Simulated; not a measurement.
# AuLaH6FeMg2, PBE: a self-consistent calculation at fixed positions

Program: an electronic-structure code (development build), plane waves with its own PAW datasets. The cell is a stack of two films. It was generated, and needn't be a real material.

## Input

Lengths are in Å, energies in eV and positions fractional. Keys for the starting density, mixing and convergence are left out.

```yaml
crystal:
  lattice:
    - [4.274271, 0.03874, 0.032228]
    - [2.103586, -3.683457, -0.121285]
    - [0.057098, 0.281093, 7.871088]
  atoms:
    - { symbol: Au, position: [0.447538, 0.114127, 0.309619] }
    - { symbol: La, position: [0.673649, 0.463599, 0.119272] }
    - { symbol: H, position: [0.254353, 0.486796, 0.656366] }
    - { symbol: H, position: [0.916494, 0.63675, 0.947035] }
    - { symbol: H, position: [0.898691, 0.114602, 0.905641] }
    - { symbol: H, position: [0.307783, 0.948096, 0.676623] }
    - { symbol: H, position: [0.726454, 0.991605, 0.653897] }
    - { symbol: H, position: [0.452992, 0.595289, 0.922887] }
    - { symbol: Fe, position: [0.456097, 0.130643, 0.526872] }
    - { symbol: Mg, position: [0.771102, 0.517284, 0.646937] }
    - { symbol: Mg, position: [0.41948, 0.096856, 0.914045] }
kpoints:
  mp_grid: { grid: [5, 5, 3], shift: [0.0, 0.5, 0.5] }
magnetization:
  spin_polarized: false
scf:
  occupations: { method: fermi_dirac }
  lower_state_search: "off"
hamiltonian:
  pseudopotentials: { kind: paw }
  xc: pbe
basis:
  ecutwfc: 420
```

## Result

- Free energy: -27812.1660 eV per cell, -2528.3787 eV per atom (its zero depends on the PAW datasets)
- Energy extrapolated to zero smearing: -27812.1266 eV per cell
- Valence electrons: 72
- k-points at the start of the run: 38
- Spin: not polarised

Electrons near each atom are the smooth valence density's integral over a sphere (radii in Å: Au 1.40, La 1.40, H 0.66, Fe 1.40, Mg 1.40). The spheres may overlap, only waves up to 11 Å⁻¹ are summed, and the values aren't ionic charges.

| Atom | Electrons |
|---|---|
| Au 1 | 19.64 |
| La 2 | 8.72 |
| H 3 | 0.67 |
| H 4 | 0.66 |
| H 5 | 0.67 |
| H 6 | 0.67 |
| H 7 | 0.76 |
| H 8 | 0.76 |
| Fe 9 | 18.88 |
| Mg 10 | 9.10 |
| Mg 11 | 9.16 |

Long-wave Fourier components of the smooth valence density, as its integral over the cell times exp(-iG·r), in electrons:

| h k l | d, Å | Re | Im |
|---|---|---|---|
| 0 0 1 | 7.855 | -11.1 | -4.18 |
| 0 0 2 | 3.927 | 4.48 | -1.44 |
| 1 0 0 | 3.728 | -33.4 | 0.92 |
| 0 1 0 | 3.695 | 12.4 | -22.3 |
| 1 1 0 | 3.672 | -28.7 | 1.60 |
| 0 1 -1 | 3.441 | -0.66 | 14.1 |
| 1 0 1 | 3.433 | 4.89 | 9.62 |
| 1 1 -1 | 3.358 | 6.56 | -8.59 |
| 1 0 -1 | 3.306 | 12.7 | -6.71 |
| 1 1 1 | 3.296 | 17.9 | -3.95 |
| 0 1 1 | 3.254 | -11.8 | 0.63 |
| 0 1 -2 | 2.794 | -0.94 | -21.3 |
| 1 0 2 | 2.772 | 7.89 | -9.95 |
| 1 1 -2 | 2.715 | 5.70 | 13.3 |

This state isn't known to be the ground state.
